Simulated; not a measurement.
# PdHgCl6Cs2, a composed functional: a self-consistent calculation at fixed positions

Program: an electronic-structure code (development build), plane waves with its own PAW datasets. The cell is a slab in vacuum. It was generated, and needn't be a real material.

## Input

Lengths are in Å, energies in eV and positions fractional. Keys for the starting density, mixing and convergence are left out.

```yaml
crystal:
  lattice:
    - [7.371839, 0.0, 0.0]
    - [3.582533, 6.664312, 0.0]
    - [0.0, 0.0, 17.588505]
  atoms:
    - { symbol: Pd, position: [0.051571, 0.037993, 0.037778] }
    - { symbol: Hg, position: [0.718911, 0.708788, 0.21368] }
    - { symbol: Cl, position: [0.855799, 0.428586, 0.138943] }
    - { symbol: Cl, position: [0.571874, 0.005707, 0.28944] }
    - { symbol: Cs, position: [0.373757, 0.377225, 0.124015] }
    - { symbol: Cs, position: [0.044212, 0.052681, 0.301133] }
    - { symbol: Cl, position: [0.336781, 0.895397, 0.112217] }
    - { symbol: Cl, position: [0.53244, 0.527181, 0.316631] }
    - { symbol: Cl, position: [0.102667, 0.520711, 0.315359] }
    - { symbol: Cl, position: [0.894289, 0.899626, 0.117742] }
kpoints:
  mp_grid: { grid: [3, 3, 1], shift: [0.0, 0.0, 0.0] }
magnetization:
  spin_polarized: false
scf:
  occupations: { method: fermi_dirac }
  lower_state_search: "off"
hamiltonian:
  pseudopotentials: { kind: paw }
  xc: { exchange: r2scan, correlation: pbe }
basis:
  ecutwfc: 500
```

## Result

- Free energy: -38693.7943 eV per cell, -3869.3794 eV per atom (its zero depends on the PAW datasets)
- Energy extrapolated to zero smearing: -38693.6976 eV per cell
- Valence electrons: 98
- k-points at the start of the run: 5
- Spin: not polarised

Electrons near each atom are the smooth valence density's integral over a sphere (radii in Å: Pd 1.40, Hg 1.40, Cl 1.28, Cs 1.40). The spheres may overlap, only waves up to 11 Å⁻¹ are summed, and the values aren't ionic charges.

| Atom | Electrons |
|---|---|
| Pd 1 | 17.10 |
| Hg 2 | 18.52 |
| Cl 3 | 6.29 |
| Cl 4 | 6.22 |
| Cs 5 | 6.68 |
| Cs 6 | 6.68 |
| Cl 7 | 6.26 |
| Cl 8 | 6.10 |
| Cl 9 | 6.11 |
| Cl 10 | 6.22 |

Long-wave Fourier components of the smooth valence density, as its integral over the cell times exp(-iG·r), in electrons:

| h k l | d, Å | Re | Im |
|---|---|---|---|
| 0 0 1 | 17.588 | 32.4 | -71.4 |
| 0 0 2 | 8.794 | -22.0 | -25.7 |
| 0 1 0 | 6.664 | 10.8 | 13.0 |
| 1 0 0 | 6.493 | 12.4 | 9.15 |
| 1 1 0 | 6.408 | 0.20 | -14.7 |
| 0 1 1 | 6.232 | 30.5 | 1.86 |
| 0 1 -1 | 6.232 | 1.43 | -0.34 |
| 1 0 1 | 6.091 | 27.6 | -2.43 |
| 1 0 -1 | 6.091 | 0.41 | -0.82 |
| 1 1 1 | 6.021 | 1.25 | 0.65 |
| 1 1 -1 | 6.021 | 17.8 | -20.1 |
| 0 0 3 | 5.863 | 5.38 | -2.62 |
| 0 1 2 | 5.311 | 22.7 | -22.7 |
| 0 1 -2 | 5.311 | 11.6 | -8.72 |

This state isn't known to be the ground state.
